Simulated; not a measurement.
# NClSr2, a composed functional: a self-consistent calculation at fixed positions

Program: an electronic-structure code (development build), plane waves with its own PAW datasets. The cell is strained, with displaced atoms. It was generated, and needn't be a real material.

## Input

Lengths are in Å, energies in eV and positions fractional. Keys for the starting density, mixing and convergence are left out.

```yaml
crystal:
  lattice:
    - [2.002687, 3.270047, -0.008412]
    - [-1.957069, 3.243709, 0.008349]
    - [-0.045232, -2.171318, 6.89676]
  atoms:
    - { symbol: "N", position: [0.51685, 0.492989, 0.506098] }
    - { symbol: Cl, position: [0.014917, 0.978113, 0.997957] }
    - { symbol: Sr, position: [0.251984, 0.205914, 0.675091] }
    - { symbol: Sr, position: [0.767034, 0.76664, 0.310676] }
kpoints:
  mp_grid: { grid: [3, 4, 2], shift: [0, 0, 0] }
magnetization:
  spin_polarized: false
scf:
  occupations: { method: fermi_dirac }
hamiltonian:
  pseudopotentials: { kind: paw }
  xc: { exchange: pbe, correlation: pbe, exx: { coeff: 0.192 } }
basis:
  ecutwfc: 420
```

## Result

The hybrid ran on the mesh above. Its free energy and density were then corrected to a 5×5×3 mesh, by adding the change that a PBE run showed between the two meshes.

- Free energy: -8561.7887 eV per cell, -2140.4472 eV per atom (its zero depends on the PAW datasets)
- Valence electrons: 32
- k-points at the start of the run: 14
- Spin: not polarised

Electrons near each atom are the smooth valence density's integral over a sphere (radii in Å: N 1.02, Cl 1.28, Sr 1.40). The spheres may overlap, only waves up to 11 Å⁻¹ are summed, and the values aren't ionic charges.

| Atom | Electrons |
|---|---|
| N 1 | 4.77 |
| Cl 2 | 6.27 |
| Sr 3 | 8.18 |
| Sr 4 | 8.14 |

Long-wave Fourier components of the smooth valence density, as its integral over the cell times exp(-iG·r), in electrons:

| h k l | d, Å | Re | Im |
|---|---|---|---|
| 0 0 1 | 6.897 | -5.65 | -0.02 |
| 0 0 2 | 3.448 | 1.15 | -0.85 |
| 1 0 0 | 3.355 | 0.60 | 0.00 |
| 0 1 0 | 3.323 | 2.01 | 0.55 |
| 1 0 -1 | 3.240 | -1.64 | 0.31 |
| 1 1 -1 | 3.217 | 1.88 | 0.19 |
| 0 1 -1 | 3.191 | -2.11 | 0.40 |
| 1 1 0 | 3.106 | -2.03 | -0.32 |
| 1 0 1 | 2.834 | 14.5 | -0.88 |
| 0 1 1 | 2.829 | 13.7 | 1.44 |
| 1 1 -2 | 2.756 | 13.3 | -0.33 |
| 1 0 -2 | 2.638 | 5.35 | -1.07 |
| 0 1 -2 | 2.600 | 4.46 | -0.05 |
| 1 1 1 | 2.559 | 4.36 | 0.76 |

This state isn't known to be the ground state.
